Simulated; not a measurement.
# Ag2O2Pd, a composed functional: a self-consistent calculation at fixed positions

Program: an electronic-structure code (development build), plane waves with its own PAW datasets. The cell is a crystal's, with a point defect. It was generated, and needn't be a real material.

## Input

Lengths are in Å, energies in eV and positions fractional. Keys for the starting density, mixing and convergence are left out.

```yaml
crystal:
  lattice:
    - [-0.036995, 3.062211, 0.142685]
    - [4.602141, -0.056023, -0.08948]
    - [2.379785, 1.268348, -4.966505]
  atoms:
    - { symbol: Ag, position: [0.00174, 0.013797, 0.991296], spin: 0.0 }
    - { symbol: O, position: [0.366896, 0.866531, 0.264547], spin: 0.0 }
    - { symbol: O, position: [0.645759, 0.1501, 0.722072], spin: 0.0 }
    - { symbol: Ag, position: [0.356205, 0.351333, 0.277667], spin: 0.0 }
    - { symbol: Pd, position: [0.639336, 0.628372, 0.721481], spin: 1.0 }
kpoints:
  mp_grid: { grid: [4, 3, 2], shift: [0, 0, 0] }
magnetization:
  spin_polarized: true
scf:
  occupations: { method: fermi_dirac }
hamiltonian:
  pseudopotentials: { kind: paw }
  xc: { exchange: pbe, correlation: pbe, exx: { coeff: 0.051 } }
basis:
  ecutwfc: 420
```

## Result

The hybrid ran on the mesh above. Its free energy and density were then corrected to a 6×5×4 mesh, by adding the change that a PBE run showed between the two meshes.

- Free energy: -23284.1342 eV per cell, -4656.8268 eV per atom (its zero depends on the PAW datasets)
- Valence electrons: 68
- k-points at the start of the run: 14
- Spin: collinear, with every site's spin moment under 0.01 μB

Electrons near each atom are the smooth valence density's integral over a sphere (radii in Å: Ag 1.40, O 0.95, Pd 1.40). The spheres may overlap, only waves up to 11 Å⁻¹ are summed, and the values aren't ionic charges.

| Atom | Electrons |
|---|---|
| Ag 1 | 18.57 |
| O 2 | 5.57 |
| O 3 | 5.59 |
| Ag 4 | 17.95 |
| Pd 5 | 17.04 |

Long-wave Fourier components of the smooth valence density, as its integral over the cell times exp(-iG·r), in electrons:

| h k l | d, Å | Re | Im |
|---|---|---|---|
| 0 0 1 | 4.974 | 9.13 | -0.16 |
| 0 1 1 | 4.235 | 3.27 | -1.11 |
| 0 1 0 | 4.116 | 2.54 | -3.54 |
| 1 0 0 | 2.996 | -8.33 | -0.93 |
| 1 0 1 | 2.844 | -8.91 | 1.04 |
| 0 1 2 | 2.739 | 24.5 | 1.87 |
| 0 1 -1 | 2.643 | 23.3 | -0.27 |
| 1 -1 0 | 2.568 | 24.5 | -0.30 |
| 1 1 1 | 2.518 | 24.0 | 1.61 |
| 0 0 2 | 2.487 | -15.9 | 0.82 |
| 1 -1 -1 | 2.380 | 7.40 | 1.37 |
| 1 0 -1 | 2.357 | 33.3 | -1.49 |
| 0 2 1 | 2.299 | 35.7 | 0.90 |
| 1 1 0 | 2.299 | 7.63 | -0.40 |

This state isn't known to be the ground state.
